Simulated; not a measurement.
# Ga3Nb, a composed functional: a self-consistent calculation at fixed positions

Program: an electronic-structure code (development build), plane waves with its own PAW datasets. The cell is strained, with displaced atoms. It was generated, and needn't be a real material.

## Input

Lengths are in Å, energies in eV and positions fractional. Keys for the starting density, mixing and convergence are left out.

```yaml
crystal:
  lattice:
    - [0.054511, 3.78262, -0.044097]
    - [3.880068, 0.054511, -0.011031]
    - [1.980008, 1.969411, -4.298585]
  atoms:
    - { symbol: Ga, position: [0.518291, 0.502137, 0.982622] }
    - { symbol: Nb, position: [0.022617, 0.018617, 0.989576] }
    - { symbol: Ga, position: [0.752055, 0.270583, 0.484147] }
    - { symbol: Ga, position: [0.247812, 0.751012, 0.474355] }
kpoints:
  mp_grid: { grid: [5, 5, 4], shift: [0.5, 0.5, 0.5] }
magnetization:
  spin_polarized: false
scf:
  occupations: { method: fermi_dirac }
  lower_state_search: "off"
hamiltonian:
  pseudopotentials: { kind: paw }
  xc: { exchange: { pbe: 0.43, rpw86: 0.57 }, correlation: vwn5 }
basis:
  ecutwfc: 420
```

## Result

- Free energy: -16126.3479 eV per cell, -4031.5870 eV per atom (its zero depends on the PAW datasets)
- Energy extrapolated to zero smearing: -16126.3389 eV per cell
- Valence electrons: 52
- k-points at the start of the run: 50
- Spin: not polarised

Electrons near each atom are the smooth valence density's integral over a sphere (radii in Å: Ga 1.40, Nb 1.40). The spheres may overlap, only waves up to 11 Å⁻¹ are summed, and the values aren't ionic charges.

| Atom | Electrons |
|---|---|
| Ga 1 | 12.29 |
| Nb 2 | 11.48 |
| Ga 3 | 12.27 |
| Ga 4 | 12.28 |

Long-wave Fourier components of the smooth valence density, as its integral over the cell times exp(-iG·r), in electrons:

| h k l | d, Å | Re | Im |
|---|---|---|---|
| 0 0 1 | 4.270 | -1.33 | -1.01 |
| 0 1 1 | 3.539 | 0.06 | -1.27 |
| 0 1 0 | 3.525 | -3.08 | -0.73 |
| 1 0 1 | 3.487 | -2.72 | -0.69 |
| 1 0 0 | 3.428 | -1.66 | 0.00 |
| 1 1 1 | 2.747 | -2.48 | -2.47 |
| 1 -1 0 | 2.670 | -2.61 | -2.18 |
| 1 1 2 | 2.332 | 27.7 | 3.05 |
| 0 1 2 | 2.301 | -4.77 | -1.88 |
| 1 0 2 | 2.300 | -1.91 | -0.55 |
| 0 1 -1 | 2.289 | -2.64 | 0.01 |
| 1 1 0 | 2.288 | 27.5 | -3.21 |
| 1 -1 1 | 2.277 | 27.3 | 3.27 |
| 1 -1 -1 | 2.251 | 27.1 | -2.93 |

This state isn't known to be the ground state.
